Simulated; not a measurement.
# Pd2SnLu, PBE with spin-orbit coupling: a self-consistent calculation at fixed positions

Program: an electronic-structure code (development build), plane waves with its own PAW datasets. The cell is a known structure type with other elements put in, then strained and with its atoms displaced. It was generated, and needn't be a real material.

## Input

Lengths are in Å, energies in eV and positions fractional. Keys for the starting density, mixing and convergence are left out.

```yaml
crystal:
  lattice:
    - [-0.103664, 3.406116, 3.277758]
    - [3.356451, -0.167365, 3.341459]
    - [3.28322, 3.396585, -0.094133]
  atoms:
    - { symbol: Pd, position: [0.30432, 0.22993, 0.206562] }
    - { symbol: Pd, position: [0.737911, 0.751699, 0.775383] }
    - { symbol: Sn, position: [0.99439, 0.983433, 0.981435] }
    - { symbol: Lu, position: [0.528005, 0.495103, 0.49077] }
kpoints:
  mp_grid: { grid: [5, 5, 5], shift: [0.0, 0.0, 0.0] }
magnetization:
  noncollinear: true
  spin_orbit: true
scf:
  occupations: { method: fermi_dirac }
hamiltonian:
  pseudopotentials: { kind: paw_fr }
  xc: pbe
basis:
  ecutwfc: 420
```

## Result

- Free energy: -34728.9092 eV per cell, -8682.2273 eV per atom (its zero depends on the PAW datasets)
- Energy extrapolated to zero smearing: -34728.8787 eV per cell
- Valence electrons: 75
- k-points at the start of the run: 63
- Spin: spinor wavefunctions, with every site's spin moment under 0.01 μB

Electrons near each atom are the smooth valence density's integral over a sphere (radii in Å: Pd 1.40, Sn 1.40, Lu 1.40). The spheres may overlap, only waves up to 11 Å⁻¹ are summed, and the values aren't ionic charges.

| Atom | Electrons |
|---|---|
| Pd 1 | 17.30 |
| Pd 2 | 17.33 |
| Sn 3 | 12.30 |
| Lu 4 | 22.90 |

Long-wave Fourier components of the smooth valence density, as its integral over the cell times exp(-iG·r), in electrons:

| h k l | d, Å | Re | Im |
|---|---|---|---|
| 0 1 0 | 4.043 | -7.85 | 0.55 |
| 1 0 0 | 3.946 | -15.1 | 4.55 |
| 0 0 1 | 3.933 | -3.74 | 0.35 |
| 1 1 1 | 3.790 | -11.9 | 4.18 |
| 1 0 1 | 3.479 | 1.64 | 1.18 |
| 0 1 1 | 3.368 | 2.71 | 0.80 |
| 1 1 0 | 3.354 | 1.86 | 0.49 |
| 1 -1 0 | 2.485 | 40.0 | -7.15 |
| 0 1 -1 | 2.473 | 41.0 | -0.47 |
| 1 0 -1 | 2.390 | 37.4 | -7.15 |
| 1 2 1 | 2.364 | 38.8 | 2.13 |
| 2 1 1 | 2.360 | 38.2 | -4.73 |
| 1 1 2 | 2.359 | 38.1 | 2.56 |
| 1 -1 1 | 2.142 | -8.54 | 2.39 |

This state isn't known to be the ground state.
